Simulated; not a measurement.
# Cu2FeSnS4, PBE: a self-consistent calculation at fixed positions

Program: an electronic-structure code (development build), plane waves with its own PAW datasets. The cell is strained, with displaced atoms. It was generated, and needn't be a real material.

## Input

Lengths are in Å, energies in eV and positions fractional. Keys for the starting density, mixing and convergence are left out.

```yaml
crystal:
  lattice:
    - [-0.074816, 5.456627, 0.032696]
    - [5.48778, -0.074816, -0.008411]
    - [2.71476, 2.658729, -5.387224]
  atoms:
    - { symbol: Cu, position: [0.746693, 0.256542, 0.491133] }
    - { symbol: Cu, position: [0.239242, 0.744577, 0.485728] }
    - { symbol: Fe, position: [0.987894, 0.020968, 0.992171] }
    - { symbol: Sn, position: [0.511595, 0.476258, 0.005782] }
    - { symbol: S, position: [0.598006, 0.629275, 0.238326] }
    - { symbol: S, position: [0.41253, 0.889281, 0.721367] }
    - { symbol: S, position: [0.137338, 0.120393, 0.24729] }
    - { symbol: S, position: [0.903807, 0.382311, 0.729302] }
kpoints:
  mp_grid: { grid: [4, 4, 4], shift: [0.5, 0.5, 0.5] }
magnetization:
  spin_polarized: false
scf:
  occupations: { method: fermi_dirac }
  lower_state_search: "off"
hamiltonian:
  pseudopotentials: { kind: paw }
  xc: pbe
basis:
  ecutwfc: 420
```

## Result

- Free energy: -27363.3802 eV per cell, -3420.4225 eV per atom (its zero depends on the PAW datasets)
- Energy extrapolated to zero smearing: -27363.2146 eV per cell
- Valence electrons: 92
- k-points at the start of the run: 32
- Spin: not polarised

Electrons near each atom are the smooth valence density's integral over a sphere (radii in Å: Cu 1.40, Fe 1.40, Sn 1.40, S 1.32). The spheres may overlap, only waves up to 11 Å⁻¹ are summed, and the values aren't ionic charges.

| Atom | Electrons |
|---|---|
| Cu 1 | 18.60 |
| Cu 2 | 18.78 |
| Fe 3 | 15.44 |
| Sn 4 | 12.60 |
| S 5 | 5.54 |
| S 6 | 5.36 |
| S 7 | 5.51 |
| S 8 | 5.52 |

Long-wave Fourier components of the smooth valence density, as the integral over the cell of the density times exp(-iG·r), in electrons:

| h k l | d, Å | Re | Im |
|---|---|---|---|
| 0 0 1 | 5.399 | -9.96 | -2.27 |
| 0 1 1 | 4.897 | 4.76 | -2.24 |
| 1 0 0 | 4.892 | 2.82 | 1.26 |
| 0 1 0 | 4.886 | 2.00 | -3.40 |
| 1 0 1 | 4.846 | 0.53 | 3.57 |
| 1 -1 0 | 3.922 | -9.97 | 0.39 |
| 1 1 1 | 3.816 | -9.19 | -4.87 |
| 1 -1 -1 | 3.189 | 51.5 | 10.9 |
| 1 -1 1 | 3.157 | 49.6 | -6.86 |
| 1 1 0 | 3.126 | 48.2 | -9.79 |
| 1 1 2 | 3.107 | 47.9 | 16.9 |
| 1 0 -1 | 3.021 | 3.78 | 0.35 |
| 0 1 2 | 3.013 | 1.55 | -1.28 |
| 0 1 -1 | 3.006 | 3.49 | -3.56 |

This state isn't known to be the ground state. Spin polarisation was switched off, and a magnetic state may lie much lower.
